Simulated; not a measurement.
# Tl2FeMoH6, r2SCAN: a self-consistent calculation at fixed positions

Program: an electronic-structure code (development build), plane waves with its own PAW datasets. The cell is a known structure type with other elements put in, at an estimated volume. It was generated, and needn't be a real material.

## Input

Lengths are in Å, energies in eV and positions fractional. Keys for the starting density, mixing and convergence are left out.

```yaml
crystal:
  lattice:
    - [0.0, 3.865693, 3.865693]
    - [3.865693, 0.0, 3.865693]
    - [3.865693, 3.865693, 0.0]
  atoms:
    - { symbol: Tl, position: [0.25, 0.25, 0.25] }
    - { symbol: Tl, position: [0.75, 0.75, 0.75] }
    - { symbol: Fe, position: [0.5, 0.5, 0.5] }
    - { symbol: Mo, position: [0.0, 0.0, 0.0] }
    - { symbol: H, position: [0.7568, 0.2432, 0.2432] }
    - { symbol: H, position: [0.2432, 0.7568, 0.2432] }
    - { symbol: H, position: [0.2432, 0.7568, 0.7568] }
    - { symbol: H, position: [0.7568, 0.2432, 0.7568] }
    - { symbol: H, position: [0.2432, 0.2432, 0.7568] }
    - { symbol: H, position: [0.7568, 0.7568, 0.2432] }
kpoints:
  mp_grid: { grid: [4, 4, 4], shift: [0.0, 0.0, 0.0] }
magnetization:
  spin_polarized: false
scf:
  occupations: { method: fermi_dirac }
  lower_state_search: "off"
hamiltonian:
  pseudopotentials: { kind: paw }
  xc: r2scan
basis:
  ecutwfc: 500
```

## Result

- Free energy: -32460.5800 eV per cell, -3246.0580 eV per atom (its zero depends on the PAW datasets)
- Energy extrapolated to zero smearing: -32460.4807 eV per cell
- Valence electrons: 62
- k-points at the start of the run: 8
- Spin: not polarised

Electrons near each atom are the smooth valence density's integral over a sphere (radii in Å: Tl 1.40, Fe 1.40, Mo 1.40, H 0.66). The spheres may overlap, only waves up to 11 Å⁻¹ are summed, and the values aren't ionic charges.

| Atom | Electrons |
|---|---|
| Tl 1 | 11.18 |
| Tl 2 | 11.18 |
| Fe 3 | 15.18 |
| Mo 4 | 12.57 |
| H 5 | 0.66 |
| H 6 | 0.66 |
| H 7 | 0.66 |
| H 8 | 0.66 |
| H 9 | 0.66 |
| H 10 | 0.66 |

Long-wave Fourier components of the smooth valence density, as its integral over the cell times exp(-iG·r), in electrons:

| h k l | d, Å | Re | Im |
|---|---|---|---|
| 0 1 0 | 4.464 | -2.83 | 0.00 |
| 1 0 0 | 4.464 | -2.83 | 0.00 |
| 1 1 1 | 4.464 | -2.83 | 0.00 |
| 0 0 1 | 4.464 | -2.83 | 0.00 |
| 1 1 0 | 3.866 | 6.65 | 0.00 |
| 0 1 1 | 3.866 | 6.65 | 0.00 |
| 1 0 1 | 3.866 | 6.65 | 0.00 |
| 1 -1 0 | 2.733 | 28.8 | 0.00 |
| 0 1 -1 | 2.733 | 28.8 | 0.00 |
| 1 0 -1 | 2.733 | 28.8 | 0.00 |
| 1 2 1 | 2.733 | 28.8 | 0.00 |
| 2 1 1 | 2.733 | 28.8 | 0.00 |
| 1 1 2 | 2.733 | 28.8 | 0.00 |
| 0 2 1 | 2.331 | -4.11 | 0.00 |

This state isn't known to be the ground state.
